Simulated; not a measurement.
# Zr4As4P, a composed functional: a self-consistent calculation at fixed positions

Program: an electronic-structure code (development build), plane waves with its own PAW datasets. The cell is a crystal's, with a point defect. It was generated, and needn't be a real material.

## Input

Lengths are in Å, energies in eV and positions fractional. Keys for the starting density, mixing and convergence are left out.

```yaml
crystal:
  lattice:
    - [1.929905, 3.431091, 0.012571]
    - [-1.985019, 3.462911, 0.027952]
    - [-0.052026, 0.079137, 13.751849]
  atoms:
    - { symbol: Zr, position: [0.312793, 0.31221, 0.11681] }
    - { symbol: Zr, position: [0.680941, 0.658959, 0.620044] }
    - { symbol: Zr, position: [0.312411, 0.345855, 0.377322] }
    - { symbol: Zr, position: [0.633261, 0.66397, 0.876318] }
    - { symbol: As, position: [0.951382, 0.030428, 0.999915] }
    - { symbol: As, position: [0.020133, 0.989138, 0.495164] }
    - { symbol: As, position: [0.683907, 0.681014, 0.246659] }
    - { symbol: As, position: [0.304697, 0.360579, 0.763115] }
    - { symbol: P, position: [0.018762, 0.975122, 0.772654] }
kpoints:
  mp_grid: { grid: [3, 3, 1], shift: [0, 0, 0] }
magnetization:
  spin_polarized: false
scf:
  occupations: { method: methfessel_paxton, width: 0.0206 }
hamiltonian:
  pseudopotentials: { kind: paw }
  xc:
    exchange: pbe
    correlation: pbe
    exx: { coeff: 0.179, omega: 0.272 }
total_charge: 2
basis:
  ecutwfc: 420
```

## Result

The hybrid ran on the mesh above. Its free energy and density were then corrected to a 5×5×2 mesh, by adding the change that a PBE run showed between the two meshes.

- Free energy: -36957.7186 eV per cell, -4106.4132 eV per atom (its zero depends on the PAW datasets)
- Valence electrons: 111
- k-points at the start of the run: 5
- Spin: not polarised

Electrons near each atom are the smooth valence density's integral over a sphere (radii in Å: Zr 1.40, As 1.40, P 1.39). The spheres may overlap, only waves up to 11 Å⁻¹ are summed, and the values aren't ionic charges.

| Atom | Electrons |
|---|---|
| Zr 1 | 9.66 |
| Zr 2 | 9.65 |
| Zr 3 | 9.64 |
| Zr 4 | 10.01 |
| As 5 | 14.19 |
| As 6 | 14.15 |
| As 7 | 14.03 |
| As 8 | 14.67 |
| P 9 | 5.17 |

Long-wave Fourier components of the smooth valence density, as its integral over the cell times exp(-iG·r), in electrons:

| h k l | d, Å | Re | Im |
|---|---|---|---|
| 0 0 1 | 13.751 | 2.32 | 4.41 |
| 0 0 2 | 6.875 | -1.60 | 3.78 |
| 0 0 3 | 4.584 | -4.88 | -3.95 |
| 1 1 0 | 3.446 | -2.61 | 0.05 |
| 0 0 4 | 3.438 | 18.6 | -4.16 |
| 0 1 0 | 3.428 | -1.04 | 0.35 |
| 1 0 0 | 3.381 | 3.09 | 0.15 |
| 1 1 1 | 3.352 | -2.29 | 6.88 |
| 0 1 1 | 3.336 | 2.62 | -4.93 |
| 1 1 -1 | 3.334 | 2.27 | -3.88 |
| 0 1 -1 | 3.316 | -1.75 | -2.69 |
| 1 0 -1 | 3.284 | -6.25 | 2.04 |
| 1 0 1 | 3.282 | 2.84 | 3.91 |
| 1 1 2 | 3.095 | 28.1 | 2.69 |

This state isn't known to be the ground state.
